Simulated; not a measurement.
# O8KRu4, PBE: a self-consistent calculation at fixed positions

Program: an electronic-structure code (development build), plane waves with its own PAW datasets. The cell is a slab in vacuum. It was generated, and needn't be a real material.

## Input

Lengths are in Å, energies in eV and positions fractional. Keys for the starting density, mixing and convergence are left out.

```yaml
crystal:
  lattice:
    - [3.173259, 0.0, 0.0]
    - [1.582069, 7.075062, 0.0]
    - [0.0, 0.0, 19.274978]
  atoms:
    - { symbol: O, position: [0.802775, 0.385729, 0.265792] }
    - { symbol: O, position: [0.336194, 0.290358, 0.148134] }
    - { symbol: O, position: [0.697694, 0.614301, 0.115421] }
    - { symbol: O, position: [0.132448, 0.704166, 0.233776] }
    - { symbol: K, position: [0.487004, 0.996176, 0.008597] }
    - { symbol: Ru, position: [0.897274, 0.185608, 0.195862] }
    - { symbol: Ru, position: [0.246121, 0.480603, 0.076768] }
    - { symbol: Ru, position: [0.577716, 0.818191, 0.187626] }
    - { symbol: Ru, position: [0.213044, 0.522958, 0.309576] }
    - { symbol: O, position: [0.009287, 0.949631, 0.138713] }
    - { symbol: O, position: [0.631668, 0.659507, 0.358381] }
    - { symbol: O, position: [0.462326, 0.053569, 0.252714] }
    - { symbol: O, position: [0.7994, 0.34314, 0.027052] }
kpoints:
  mp_grid: { grid: [6, 3, 1], shift: [0.0, 0.0, 0.0] }
magnetization:
  spin_polarized: false
scf:
  occupations: { method: fermi_dirac }
  lower_state_search: "off"
hamiltonian:
  pseudopotentials: { kind: paw }
  xc: pbe
basis:
  ecutwfc: 420
```

## Result

- Free energy: -29581.8060 eV per cell, -2275.5235 eV per atom (its zero depends on the PAW datasets)
- Energy extrapolated to zero smearing: -29581.6231 eV per cell
- Valence electrons: 121
- k-points at the start of the run: 10
- Spin: not polarised

Electrons near each atom are the smooth valence density's integral over a sphere (radii in Å: O 0.95, K 1.40, Ru 1.40). The spheres may overlap, only waves up to 11 Å⁻¹ are summed, and the values aren't ionic charges.

| Atom | Electrons |
|---|---|
| O 1 | 5.67 |
| O 2 | 5.71 |
| O 3 | 5.69 |
| O 4 | 5.68 |
| K 5 | 7.81 |
| Ru 6 | 15.56 |
| Ru 7 | 15.43 |
| Ru 8 | 15.52 |
| Ru 9 | 15.22 |
| O 10 | 5.69 |
| O 11 | 5.45 |
| O 12 | 5.55 |
| O 13 | 5.54 |

Long-wave Fourier components of the smooth valence density, as its integral over the cell times exp(-iG·r), in electrons:

| h k l | d, Å | Re | Im |
|---|---|---|---|
| 0 0 1 | 19.275 | 42.1 | -88.8 |
| 0 0 2 | 9.637 | -31.5 | -36.4 |
| 0 1 0 | 7.075 | -16.2 | 0.18 |
| 0 1 1 | 6.642 | 5.59 | 3.61 |
| 0 1 -1 | 6.642 | -0.41 | -19.4 |
| 0 0 3 | 6.425 | -6.14 | 5.07 |
| 0 1 2 | 5.703 | -7.73 | -13.0 |
| 0 1 -2 | 5.703 | 4.12 | 3.27 |
| 0 0 4 | 4.819 | 5.61 | -3.45 |
| 0 1 3 | 4.756 | -20.1 | 13.8 |
| 0 1 -3 | 4.756 | -23.3 | -14.6 |
| 0 1 4 | 3.983 | 9.47 | 25.5 |
| 0 1 -4 | 3.983 | 11.6 | -45.2 |
| 0 0 5 | 3.855 | 6.03 | -0.79 |

This state isn't known to be the ground state.
